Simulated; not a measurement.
# MoBr6Cs2, a composed functional +U: a self-consistent calculation at fixed positions

Program: an electronic-structure code (development build), plane waves with its own PAW datasets. The cell is a known structure type with other elements put in, at an estimated volume. It was generated, and needn't be a real material.

## Input

Lengths are in Å, energies in eV and positions fractional. Keys for the starting density, mixing and convergence are left out.

```yaml
crystal:
  lattice:
    - [0.0, 5.342637, 5.342637]
    - [5.342637, 0.0, 5.342637]
    - [5.342637, 5.342637, 0.0]
  atoms:
    - { symbol: Mo, position: [0.0, 0.0, 0.0] }
    - { symbol: Br, position: [0.76322, 0.23678, 0.23678] }
    - { symbol: Br, position: [0.23678, 0.76322, 0.23678] }
    - { symbol: Br, position: [0.23678, 0.76322, 0.76322] }
    - { symbol: Br, position: [0.76322, 0.23678, 0.76322] }
    - { symbol: Br, position: [0.23678, 0.23678, 0.76322] }
    - { symbol: Br, position: [0.76322, 0.76322, 0.23678] }
    - { symbol: Cs, position: [0.25, 0.25, 0.25] }
    - { symbol: Cs, position: [0.75, 0.75, 0.75] }
kpoints:
  mp_grid: { grid: [3, 3, 3], shift: [0.0, 0.0, 0.0] }
magnetization:
  spin_polarized: false
scf:
  occupations: { method: fermi_dirac, width: 0.0349 }
  lower_state_search: "off"
hamiltonian:
  pseudopotentials: { kind: paw }
  xc: { exchange: r2scan, correlation: pbesol }
  hubbard:
    projectors: all-electron-ortho-atomic
    sites: [{ species: Br, l: p, u_eff: 7.74 }]
basis:
  ecutwfc: 500
```

## Result

- Free energy: -33163.0997 eV per cell, -3684.7889 eV per atom (its zero depends on the PAW datasets)
- Energy extrapolated to zero smearing: -33163.0494 eV per cell
- Valence electrons: 74
- k-points at the start of the run: 4
- Spin: not polarised

Electrons near each atom are the smooth valence density's integral over a sphere (radii in Å: Mo 1.40, Br 1.40, Cs 1.40). The spheres may overlap, only waves up to 11 Å⁻¹ are summed, and the values aren't ionic charges.

| Atom | Electrons |
|---|---|
| Mo 1 | 12.12 |
| Br 2 | 6.24 |
| Br 3 | 6.24 |
| Br 4 | 6.24 |
| Br 5 | 6.24 |
| Br 6 | 6.24 |
| Br 7 | 6.24 |
| Cs 8 | 6.69 |
| Cs 9 | 6.69 |

Eigenvalues of the Hubbard occupation matrices (for one spin):

- Br 2 4p: 0.85 0.96 0.96
- Br 3 4p: 0.85 0.96 0.96
- Br 4 4p: 0.85 0.96 0.96
- Br 5 4p: 0.85 0.96 0.96
- Br 6 4p: 0.85 0.96 0.96
- Br 7 4p: 0.85 0.96 0.96

Long-wave Fourier components of the smooth valence density, as its integral over the cell times exp(-iG·r), in electrons:

| h k l | d, Å | Re | Im |
|---|---|---|---|
| 0 0 1 | 6.169 | 14.4 | 0.00 |
| 0 1 0 | 6.169 | 14.4 | 0.00 |
| 1 0 0 | 6.169 | 14.4 | 0.00 |
| 1 1 1 | 6.169 | 14.4 | 0.00 |
| 0 1 1 | 5.343 | 9.75 | 0.00 |
| 1 0 1 | 5.343 | 9.75 | 0.00 |
| 1 1 0 | 5.343 | 9.75 | 0.00 |
| 1 2 1 | 3.778 | 9.63 | 0.00 |
| 2 1 1 | 3.778 | 9.63 | 0.00 |
| 0 1 -1 | 3.778 | 9.63 | 0.00 |
| 1 0 -1 | 3.778 | 9.63 | 0.00 |
| 1 1 2 | 3.778 | 9.63 | 0.00 |
| 1 -1 0 | 3.778 | 9.63 | 0.00 |
| 0 1 2 | 3.222 | 7.39 | 0.00 |

This state isn't known to be the ground state.
